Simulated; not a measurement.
# O7Zn2V2, a composed functional: a self-consistent calculation at fixed positions

Program: an electronic-structure code (development build), plane waves with its own PAW datasets. The cell is strained, with displaced atoms. It was generated, and needn't be a real material.

## Input

Lengths are in Å, energies in eV and positions fractional. Keys for the starting density, mixing and convergence are left out.

```yaml
crystal:
  lattice:
    - [3.57903066, 4.2757863, 0.05992483]
    - [3.52461348, -4.23108624, 0.07816608]
    - [1.52164333, 0.02050323, -4.91788212]
  atoms:
    - { symbol: O, position: [0.41154999, 0.41558432, 0.78301861] }
    - { symbol: O, position: [0.59232626, 0.57566789, 0.20833384] }
    - { symbol: O, position: [0.35466705, 0.06869108, 0.30499228] }
    - { symbol: O, position: [0.9364801, 0.6346522, 0.72046188] }
    - { symbol: O, position: [0.62928972, 0.92498831, 0.72336582] }
    - { symbol: O, position: [0.06991777, 0.36779407, 0.2851366] }
    - { symbol: Zn, position: [0.32550653, 0.69405452, 0.49018071] }
    - { symbol: Zn, position: [0.68973394, 0.33311957, 0.50737611] }
    - { symbol: V, position: [0.2271282, 0.20349685, 0.1148356] }
    - { symbol: V, position: [0.78322453, 0.78320741, 0.89565549] }
    - { symbol: O, position: [0.98242188, 0.99867478, 0.99478467] }
kpoints:
  mp_grid: { grid: [4, 4, 4], shift: [0.0, 0.5, 0.5] }
magnetization:
  spin_polarized: false
scf:
  occupations: { method: fermi_dirac }
  lower_state_search: "off"
hamiltonian:
  pseudopotentials: { kind: paw }
  xc: { exchange: r2scan, correlation: pbe }
basis:
  ecutwfc: 500
```

## Result

- Free energy: -16467.1137 eV per cell, -1497.0103 eV per atom (its zero depends on the PAW datasets)
- Energy extrapolated to zero smearing: -16467.1137 eV per cell
- Valence electrons: 92
- k-points at the start of the run: 32
- Spin: not polarised

Electrons near each atom are the smooth valence density's integral over a sphere (radii in Å: O 0.95, Zn 1.40, V 1.40). The spheres may overlap, only waves up to 11 Å⁻¹ are summed, and the values aren't ionic charges.

| Atom | Electrons |
|---|---|
| O 1 | 5.69 |
| O 2 | 5.73 |
| O 3 | 6.04 |
| O 4 | 5.89 |
| O 5 | 5.90 |
| O 6 | 5.80 |
| Zn 7 | 10.96 |
| Zn 8 | 11.01 |
| V 9 | 15.17 |
| V 10 | 15.81 |
| O 11 | 5.83 |

Long-wave Fourier components of the smooth valence density, as the integral over the cell of the density times exp(-iG·r), in electrons:

| h k l | d, Å | Re | Im |
|---|---|---|---|
| 1 0 0 | 5.353 | -5.68 | 0.52 |
| 0 1 0 | 5.296 | -5.14 | 1.01 |
| 0 0 1 | 4.947 | -0.89 | -0.06 |
| 1 -1 0 | 4.253 | 17.1 | -1.78 |
| 1 0 1 | 4.112 | -5.88 | 1.60 |
| 0 1 1 | 4.071 | -4.17 | 0.29 |
| 1 1 0 | 3.413 | -6.74 | -2.20 |
| 1 0 -1 | 3.290 | 29.6 | 1.40 |
| 0 1 -1 | 3.284 | 28.7 | 0.58 |
| 1 1 1 | 3.263 | -39.7 | 3.09 |
| 1 -1 1 | 3.232 | 31.5 | 0.05 |
| 1 -1 -1 | 3.218 | 32.9 | 0.99 |
| 2 0 0 | 2.676 | -12.5 | 2.36 |
| 0 2 0 | 2.648 | -10.2 | 1.17 |

This state isn't known to be the ground state.
